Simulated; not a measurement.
# Ag4O6K4, PBE: a self-consistent calculation at fixed positions

Program: an electronic-structure code (development build), plane waves with its own PAW datasets. The cell is a known structure type with other elements put in, then strained and with its atoms displaced. It was generated, and needn't be a real material.

## Input

Lengths are in Å, energies in eV and positions fractional. Keys for the starting density, mixing and convergence are left out.

```yaml
crystal:
  lattice:
    - [6.500236, 0.027677, -0.023832]
    - [0.028997, 6.817298, -0.156911]
    - [-2.946544, -0.150609, 5.944618]
  atoms:
    - { symbol: Ag, position: [0.332531, 0.122188, 0.073628] }
    - { symbol: Ag, position: [0.659649, 0.619664, 0.42759] }
    - { symbol: Ag, position: [0.666672, 0.875087, 0.935936] }
    - { symbol: Ag, position: [0.337062, 0.373873, 0.575465] }
    - { symbol: O, position: [0.407447, 0.387624, 0.268295] }
    - { symbol: O, position: [0.605525, 0.88683, 0.236839] }
    - { symbol: O, position: [0.606365, 0.605244, 0.737698] }
    - { symbol: O, position: [0.394907, 0.110502, 0.766813] }
    - { symbol: K, position: [0.195422, 0.853771, 0.430679] }
    - { symbol: K, position: [0.822644, 0.350013, 0.082082] }
    - { symbol: K, position: [0.829193, 0.155671, 0.5791] }
    - { symbol: K, position: [0.179619, 0.651306, 0.923244] }
    - { symbol: O, position: [0.991795, 3.1e-05, 0.992225] }
    - { symbol: O, position: [0.991804, 0.5039, 0.500022] }
kpoints:
  mp_grid: { grid: [3, 3, 3], shift: [0.5, 0.5, 0.0] }
magnetization:
  spin_polarized: false
scf:
  occupations: { method: fermi_dirac }
  lower_state_search: "off"
hamiltonian:
  pseudopotentials: { kind: paw }
  xc: pbe
basis:
  ecutwfc: 420
```

## Result

- Free energy: -39910.0821 eV per cell, -2850.7201 eV per atom (its zero depends on the PAW datasets)
- Energy extrapolated to zero smearing: -39909.8781 eV per cell
- Valence electrons: 148
- k-points at the start of the run: 14
- Spin: not polarised

Electrons near each atom are the smooth valence density's integral over a sphere (radii in Å: Ag 1.40, O 0.95, K 1.40). The spheres may overlap, only waves up to 11 Å⁻¹ are summed, and the values aren't ionic charges.

| Atom | Electrons |
|---|---|
| Ag 1 | 18.05 |
| Ag 2 | 18.07 |
| Ag 3 | 18.06 |
| Ag 4 | 18.01 |
| O 5 | 5.51 |
| O 6 | 5.48 |
| O 7 | 5.50 |
| O 8 | 5.49 |
| K 9 | 7.86 |
| K 10 | 7.87 |
| K 11 | 7.86 |
| K 12 | 7.87 |
| O 13 | 5.50 |
| O 14 | 5.51 |

Long-wave Fourier components of the smooth valence density, as its integral over the cell times exp(-iG·r), in electrons:

| h k l | d, Å | Re | Im |
|---|---|---|---|
| 0 1 0 | 6.812 | -0.25 | -0.52 |
| 0 0 1 | 5.929 | 0.20 | -0.13 |
| 1 0 0 | 5.813 | -28.8 | 0.26 |
| 1 0 -1 | 5.584 | -0.23 | -0.60 |
| 0 1 -1 | 4.578 | 38.5 | 1.22 |
| 1 -1 0 | 4.450 | 26.7 | -0.81 |
| 1 1 0 | 4.394 | -25.2 | -1.97 |
| 1 1 -1 | 4.386 | -3.53 | 0.81 |
| 0 1 1 | 4.373 | 38.9 | 0.54 |
| 1 -1 -1 | 4.254 | -3.27 | 0.54 |
| 1 0 1 | 3.450 | 1.83 | 1.85 |
| 0 2 0 | 3.406 | 7.36 | 0.16 |
| 1 0 -2 | 3.307 | 30.1 | 0.90 |
| 2 0 -1 | 3.246 | -0.44 | -0.93 |

This state isn't known to be the ground state.
